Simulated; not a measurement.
# Nb2S2C, PBE0: a self-consistent calculation at fixed positions

Program: an electronic-structure code (development build), plane waves with its own PAW datasets. The cell is strained, with displaced atoms. It was generated, and needn't be a real material.

## Input

Lengths are in Å, energies in eV and positions fractional. Keys for the starting density, mixing and convergence are left out.

```yaml
crystal:
  lattice:
    - [3.15678, 0.001271, 0.00299]
    - [-1.577289, 2.704689, -0.007186]
    - [0.007817, -0.017181, 8.252451]
  atoms:
    - { symbol: Nb, position: [0.282304, 0.610983, 0.130062] }
    - { symbol: Nb, position: [0.656816, 0.307198, 0.862416] }
    - { symbol: S, position: [0.357286, 0.677027, 0.664293] }
    - { symbol: S, position: [0.680918, 0.364008, 0.327935] }
    - { symbol: C, position: [0.007132, 0.972303, 0.991702] }
kpoints:
  mp_grid: { grid: [3, 3, 1], shift: [0, 0, 0] }
magnetization:
  spin_polarized: false
scf:
  occupations: { method: cold, width: 0.054 }
hamiltonian:
  pseudopotentials: { kind: paw }
  xc: pbe0
basis:
  ecutwfc: 420
```

## Result

The hybrid ran on the mesh above. Its free energy and density were then corrected to a 7×7×2 mesh, by adding the change that a PBE run showed between the two meshes.

- Free energy: -11168.2503 eV per cell, -2233.6501 eV per atom (its zero depends on the PAW datasets)
- Valence electrons: 42
- k-points at the start of the run: 5
- Spin: not polarised

Electrons near each atom are the smooth valence density's integral over a sphere (radii in Å: Nb 1.40, S 1.32, C 1.06). The spheres may overlap, only waves up to 11 Å⁻¹ are summed, and the values aren't ionic charges.

| Atom | Electrons |
|---|---|
| Nb 1 | 12.00 |
| Nb 2 | 12.03 |
| S 3 | 5.52 |
| S 4 | 5.52 |
| C 5 | 4.34 |

Long-wave Fourier components of the smooth valence density, as its integral over the cell times exp(-iG·r), in electrons:

| h k l | d, Å | Re | Im |
|---|---|---|---|
| 0 0 1 | 8.252 | 14.1 | 0.44 |
| 0 0 2 | 4.126 | -2.90 | 0.02 |
| 0 0 3 | 2.751 | -3.25 | -0.04 |
| 1 0 0 | 2.728 | -4.68 | -0.70 |
| 1 -1 0 | 2.726 | -6.13 | -0.07 |
| 0 1 0 | 2.705 | -6.97 | -1.08 |
| 1 -1 1 | 2.591 | 2.78 | -0.56 |
| 1 0 -1 | 2.590 | 4.94 | 0.94 |
| 1 0 1 | 2.589 | -4.45 | -2.66 |
| 1 -1 -1 | 2.585 | -5.19 | 0.36 |
| 0 1 -1 | 2.574 | -4.99 | -2.94 |
| 0 1 1 | 2.567 | 2.54 | 1.36 |
| 1 -1 2 | 2.278 | 12.7 | -0.19 |
| 1 0 -2 | 2.276 | 13.1 | 0.57 |

This state isn't known to be the ground state.
